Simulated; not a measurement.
# Li15Cl16, r2SCAN: a self-consistent calculation at fixed positions

Program: an electronic-structure code (development build), plane waves with its own PAW datasets. The cell is a crystal's, with a point defect. It was generated, and needn't be a real material.

## Input

Lengths are in Å, energies in eV and positions fractional. Keys for the starting density, mixing and convergence are left out.

```yaml
crystal:
  lattice:
    - [-5.11655973, 5.11655973, 5.11655973]
    - [5.11655973, -5.11655973, 5.11655973]
    - [5.11655973, 5.11655973, -5.11655973]
  atoms:
    - { symbol: Li, position: [0.0, 0.25, 0.75] }
    - { symbol: Li, position: [0.0, 0.5, 0.5] }
    - { symbol: Li, position: [0.0, 0.75, 0.25] }
    - { symbol: Li, position: [0.25, 0.0, 0.75] }
    - { symbol: Li, position: [0.25, 0.25, 0.5] }
    - { symbol: Li, position: [0.25, 0.5, 0.25] }
    - { symbol: Li, position: [0.25, 0.75, 0.0] }
    - { symbol: Li, position: [0.5, 0.0, 0.5] }
    - { symbol: Li, position: [0.5, 0.25, 0.25] }
    - { symbol: Li, position: [0.5, 0.5, 0.0] }
    - { symbol: Li, position: [0.5, 0.75, 0.75] }
    - { symbol: Li, position: [0.75, 0.0, 0.25] }
    - { symbol: Li, position: [0.75, 0.25, 0.0] }
    - { symbol: Li, position: [0.75, 0.5, 0.75] }
    - { symbol: Li, position: [0.75, 0.75, 0.5] }
    - { symbol: Cl, position: [0.5, 0.5, 0.5] }
    - { symbol: Cl, position: [0.5, 0.75, 0.25] }
    - { symbol: Cl, position: [0.5, 0.0, 0.0] }
    - { symbol: Cl, position: [0.5, 0.25, 0.75] }
    - { symbol: Cl, position: [0.75, 0.5, 0.25] }
    - { symbol: Cl, position: [0.747954951, 0.747954951, 0.0], spin: 0.1667 }
    - { symbol: Cl, position: [0.747954951, 0.0, 0.747954951], spin: 0.1667 }
    - { symbol: Cl, position: [0.75, 0.25, 0.5] }
    - { symbol: Cl, position: [0.0, 0.5, 0.0] }
    - { symbol: Cl, position: [0.0, 0.747954951, 0.747954951], spin: 0.1667 }
    - { symbol: Cl, position: [0.0, 0.0, 0.5] }
    - { symbol: Cl, position: [0.0, 0.252045049, 0.252045049], spin: 0.1667 }
    - { symbol: Cl, position: [0.25, 0.5, 0.75] }
    - { symbol: Cl, position: [0.25, 0.75, 0.5] }
    - { symbol: Cl, position: [0.252045049, 0.0, 0.252045049], spin: 0.1667 }
    - { symbol: Cl, position: [0.252045049, 0.252045049, 0.0], spin: 0.1667 }
kpoints:
  mp_grid: { grid: [3, 3, 3], shift: [0.5, 0.5, 0.5] }
magnetization:
  spin_polarized: true
scf:
  occupations: { method: gaussian, width: 0.06 }
hamiltonian:
  pseudopotentials: { kind: paw }
  xc: r2scan
basis:
  ecutwfc: 500
```

## Result

- Free energy: -20474.1994 eV per cell, -660.4580 eV per atom (its zero depends on the PAW datasets)
- Energy extrapolated to zero smearing: -20474.1822 eV per cell
- Valence electrons: 157
- k-points at the start of the run: 4
- Spin: collinear
- Total spin moment of the cell: about 1.0 μB

Electrons near each atom are the smooth valence density's integral over a sphere (radii in Å: Li 1.40, Cl 1.28). The spheres may overlap, only waves up to 11 Å⁻¹ are summed, and the values aren't ionic charges. The spin moments are the program's own, from other spheres that don't overlap.

| Atom | Electrons | Spin moment, μB |
|---|---|---|
| Li 1 | 2.65 | 0.00 |
| Li 2 | 2.67 | 0.00 |
| Li 3 | 2.65 | 0.00 |
| Li 4 | 2.65 | 0.00 |
| Li 5 | 2.65 | 0.00 |
| Li 6 | 2.65 | 0.00 |
| Li 7 | 2.65 | 0.00 |
| Li 8 | 2.67 | 0.00 |
| Li 9 | 2.65 | 0.00 |
| Li 10 | 2.67 | 0.00 |
| Li 11 | 2.65 | 0.00 |
| Li 12 | 2.65 | 0.00 |
| Li 13 | 2.65 | 0.00 |
| Li 14 | 2.65 | 0.00 |
| Li 15 | 2.65 | 0.00 |
| Cl 16 | 6.28 | 0.02 |
| Cl 17 | 6.28 | 0.03 |
| Cl 18 | 6.28 | 0.02 |
| Cl 19 | 6.28 | 0.03 |
| Cl 20 | 6.28 | 0.03 |
| Cl 21 | 6.23 | 0.10 |
| Cl 22 | 6.23 | 0.10 |
| Cl 23 | 6.28 | 0.03 |
| Cl 24 | 6.28 | 0.02 |
| Cl 25 | 6.23 | 0.10 |
| Cl 26 | 6.28 | 0.02 |
| Cl 27 | 6.23 | 0.10 |
| Cl 28 | 6.28 | 0.03 |
| Cl 29 | 6.28 | 0.03 |
| Cl 30 | 6.23 | 0.10 |
| Cl 31 | 6.23 | 0.10 |

Long-wave Fourier components of the smooth valence density, as its integral over the cell times exp(-iG·r), in electrons:

| h k l | d, Å | Re | Im |
|---|---|---|---|
| 0 0 1 | 7.236 | -2.86 | 0.00 |
| 0 1 0 | 7.236 | -2.86 | 0.00 |
| 0 1 -1 | 7.236 | -2.86 | 0.00 |
| 1 0 0 | 7.236 | -2.86 | 0.00 |
| 1 0 -1 | 7.236 | -2.86 | 0.00 |
| 1 -1 0 | 7.236 | -2.86 | 0.00 |
| 1 1 -1 | 5.117 | -2.24 | 0.00 |
| 1 -1 1 | 5.117 | -2.24 | 0.00 |
| 1 -1 -1 | 5.117 | -2.24 | 0.00 |
| 0 1 1 | 4.178 | -2.37 | 0.00 |
| 0 1 -2 | 4.178 | -2.37 | 0.00 |
| 0 2 -1 | 4.178 | -2.37 | 0.00 |
| 1 0 1 | 4.178 | -2.37 | 0.00 |
| 1 0 -2 | 4.178 | -2.37 | 0.00 |

This state isn't known to be the ground state.
